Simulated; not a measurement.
# Sb2CaZn2, LDA with spin-orbit coupling: a self-consistent calculation at fixed positions

Program: an electronic-structure code (development build), plane waves with its own PAW datasets. The cell is a known structure type with other elements put in, at an estimated volume. It was generated, and needn't be a real material.

## Input

Lengths are in Å, energies in eV and positions fractional. Keys for the starting density, mixing and convergence are left out.

```yaml
crystal:
  lattice:
    - [4.419042, 0.0, 0.0]
    - [-2.209521, 3.827005, 0.0]
    - [0.0, 0.0, 7.442933]
  atoms:
    - { symbol: Sb, position: [0.3333, 0.6667, 0.2583] }
    - { symbol: Sb, position: [0.6667, 0.3333, 0.7417] }
    - { symbol: Ca, position: [0.0, 0.0, 0.0] }
    - { symbol: Zn, position: [0.3333, 0.6667, 0.6303] }
    - { symbol: Zn, position: [0.6667, 0.3333, 0.3697] }
kpoints:
  mp_grid: { grid: [5, 5, 3], shift: [0.0, 0.0, 0.5] }
magnetization:
  noncollinear: true
  spin_orbit: true
scf:
  occupations: { method: gaussian, width: 0.1115 }
hamiltonian:
  pseudopotentials: { kind: paw_fr }
  xc: lda
basis:
  ecutwfc: 420
```

## Result

- Free energy: -20943.7636 eV per cell, -4188.7527 eV per atom (its zero depends on the PAW datasets)
- Energy extrapolated to zero smearing: -20943.7624 eV per cell
- Valence electrons: 64
- k-points at the start of the run: 24
- Spin: spinor wavefunctions, with every site's spin moment under 0.01 μB

Electrons near each atom are the smooth valence density's integral over a sphere (radii in Å: Sb 1.40, Ca 1.40, Zn 1.40). The spheres may overlap, only waves up to 11 Å⁻¹ are summed, and the values aren't ionic charges.

| Atom | Electrons |
|---|---|
| Sb 1 | 13.29 |
| Sb 2 | 13.29 |
| Ca 3 | 8.46 |
| Zn 4 | 11.24 |
| Zn 5 | 11.24 |

Long-wave Fourier components of the smooth valence density, as its integral over the cell times exp(-iG·r), in electrons:

| h k l | d, Å | Re | Im |
|---|---|---|---|
| 0 0 1 | 7.443 | -7.90 | 0.00 |
| 0 1 0 | 3.827 | -13.5 | 0.00 |
| 1 0 0 | 3.827 | -13.5 | 0.00 |
| 1 -1 0 | 3.827 | -13.5 | 0.00 |
| 0 0 2 | 3.721 | -15.5 | 0.00 |
| 0 1 1 | 3.404 | 18.4 | 0.00 |
| 0 1 -1 | 3.404 | 7.09 | 0.00 |
| 1 0 1 | 3.404 | 7.09 | 0.00 |
| 1 0 -1 | 3.404 | 18.4 | 0.00 |
| 1 -1 1 | 3.404 | 18.4 | 0.00 |
| 1 -1 -1 | 3.404 | 7.10 | 0.00 |
| 0 1 2 | 2.668 | 25.7 | 0.00 |
| 0 1 -2 | 2.668 | 1.39 | 0.00 |
| 1 0 2 | 2.668 | 1.39 | 0.00 |

This state isn't known to be the ground state.
